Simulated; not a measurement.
# K2Sb2Zn2, a composed functional: a self-consistent calculation at fixed positions

Program: an electronic-structure code (development build), plane waves with its own PAW datasets. The cell is a known structure type with other elements put in, at an estimated volume. It was generated, and needn't be a real material.

## Input

Lengths are in Å, energies in eV and positions fractional. Keys for the starting density, mixing and convergence are left out.

```yaml
crystal:
  lattice:
    - [4.681902, 0.0, 0.0]
    - [0.0, 4.681902, 0.0]
    - [0.0, 0.0, 8.213809]
  atoms:
    - { symbol: K, position: [0.0, 0.5, 0.656] }
    - { symbol: K, position: [0.5, 0.0, 0.344] }
    - { symbol: Sb, position: [0.0, 0.5, 0.196] }
    - { symbol: Sb, position: [0.5, 0.0, 0.804] }
    - { symbol: Zn, position: [0.0, 0.0, 0.0] }
    - { symbol: Zn, position: [0.5, 0.5, 0.0] }
kpoints:
  mp_grid: { grid: [4, 4, 3], shift: [0.5, 0.5, 0.5] }
magnetization:
  spin_polarized: false
scf:
  occupations: { method: methfessel_paxton, width: 0.0297 }
  lower_state_search: "off"
hamiltonian:
  pseudopotentials: { kind: paw }
  xc: { exchange: { b88: 0.45, rpw86: 0.55 }, correlation: lyp }
basis:
  ecutwfc: 420
```

## Result

- Free energy: -22818.7579 eV per cell, -3803.1263 eV per atom (its zero depends on the PAW datasets)
- Energy extrapolated to zero smearing: -22818.7579 eV per cell
- Valence electrons: 72
- k-points at the start of the run: 6
- Spin: not polarised

Electrons near each atom are the smooth valence density's integral over a sphere (radii in Å: K 1.40, Sb 1.40, Zn 1.40). The spheres may overlap, only waves up to 11 Å⁻¹ are summed, and the values aren't ionic charges.

| Atom | Electrons |
|---|---|
| K 1 | 7.88 |
| K 2 | 7.88 |
| Sb 3 | 13.18 |
| Sb 4 | 13.18 |
| Zn 5 | 11.11 |
| Zn 6 | 11.11 |

Long-wave Fourier components of the smooth valence density, as the integral over the cell of the density times exp(-iG·r), in electrons:

| h k l | d, Å | Re | Im |
|---|---|---|---|
| 0 0 1 | 8.214 | 22.9 | 0.00 |
| 0 0 2 | 4.107 | -2.84 | 0.00 |
| 0 1 1 | 4.067 | 0.00 | 10.5 |
| 0 1 -1 | 4.067 | 0.00 | -10.5 |
| 1 0 1 | 4.067 | 0.00 | -10.5 |
| 1 0 -1 | 4.067 | 0.00 | 10.5 |
| 1 1 0 | 3.311 | -12.5 | 0.00 |
| 1 -1 0 | 3.311 | -12.5 | 0.00 |
| 0 1 2 | 3.087 | 0.00 | 20.9 |
| 0 1 -2 | 3.087 | 0.00 | -20.9 |
| 1 0 2 | 3.087 | 0.00 | -20.9 |
| 1 0 -2 | 3.087 | 0.00 | 20.9 |
| 1 1 1 | 3.071 | 16.9 | 0.00 |
| 1 1 -1 | 3.071 | 16.9 | 0.00 |

This state isn't known to be the ground state.
